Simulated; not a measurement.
# B2Au, PBE0: a self-consistent calculation at fixed positions

Program: an electronic-structure code (development build), plane waves with its own PAW datasets. The cell matches entry 1510576 of the Crystallography Open Database, at 0.997 times its volume per atom.

## Input

Lengths are in Å, energies in eV and positions fractional. Keys for the starting density, mixing and convergence are left out.

```yaml
crystal:
  lattice:
    - [3.136648, 0.0, 0.0]
    - [-1.568324, 2.716417, 0.0]
    - [0.0, 0.0, 3.516242]
  atoms:
    - { symbol: B, position: [0.3333, 0.6667, 0.5] }
    - { symbol: B, position: [0.6666, 0.3333, 0.5] }
    - { symbol: Au, position: [0.0, 0.0, 0.0] }
kpoints:
  mp_grid: { grid: [4, 4, 3], shift: [0, 0, 0] }
magnetization:
  spin_polarized: false
scf:
  occupations: { method: fermi_dirac }
hamiltonian:
  pseudopotentials: { kind: paw }
  xc: pbe0
basis:
  ecutwfc: 420
```

## Result

The hybrid ran on the mesh above. Its free energy and density were then corrected to a 7×7×5 mesh, by adding the change that a PBE run showed between the two meshes.

- Free energy: -13458.7237 eV per cell, -4486.2412 eV per atom (its zero depends on the PAW datasets)
- Valence electrons: 25
- k-points at the start of the run: 14
- Spin: not polarised

Electrons near each atom are the smooth valence density's integral over a sphere (radii in Å: B 1.15, Au 1.40). The spheres may overlap, only waves up to 11 Å⁻¹ are summed, and the values aren't ionic charges.

| Atom | Electrons |
|---|---|
| B 1 | 3.10 |
| B 2 | 3.10 |
| Au 3 | 18.02 |

Long-wave Fourier components of the smooth valence density, as its integral over the cell times exp(-iG·r), in electrons:

| h k l | d, Å | Re | Im |
|---|---|---|---|
| 0 0 1 | 3.516 | 9.75 | 0.00 |
| 0 1 0 | 2.716 | 9.56 | 0.00 |
| 1 0 0 | 2.716 | 9.52 | 0.00 |
| 1 -1 0 | 2.716 | 9.52 | 0.00 |
| 0 1 1 | 2.150 | 8.59 | 0.00 |
| 0 1 -1 | 2.150 | 8.59 | 0.00 |
| 1 0 1 | 2.150 | 8.62 | 0.00 |
| 1 0 -1 | 2.150 | 8.62 | 0.00 |
| 1 -1 1 | 2.150 | 8.62 | 0.00 |
| 1 -1 -1 | 2.150 | 8.62 | 0.00 |
| 0 0 2 | 1.758 | 6.32 | 0.00 |
| 1 1 0 | 1.568 | 4.23 | 0.00 |
| 1 -2 0 | 1.568 | 4.23 | 0.00 |
| 2 -1 0 | 1.568 | 4.33 | 0.00 |

This state isn't known to be the ground state.
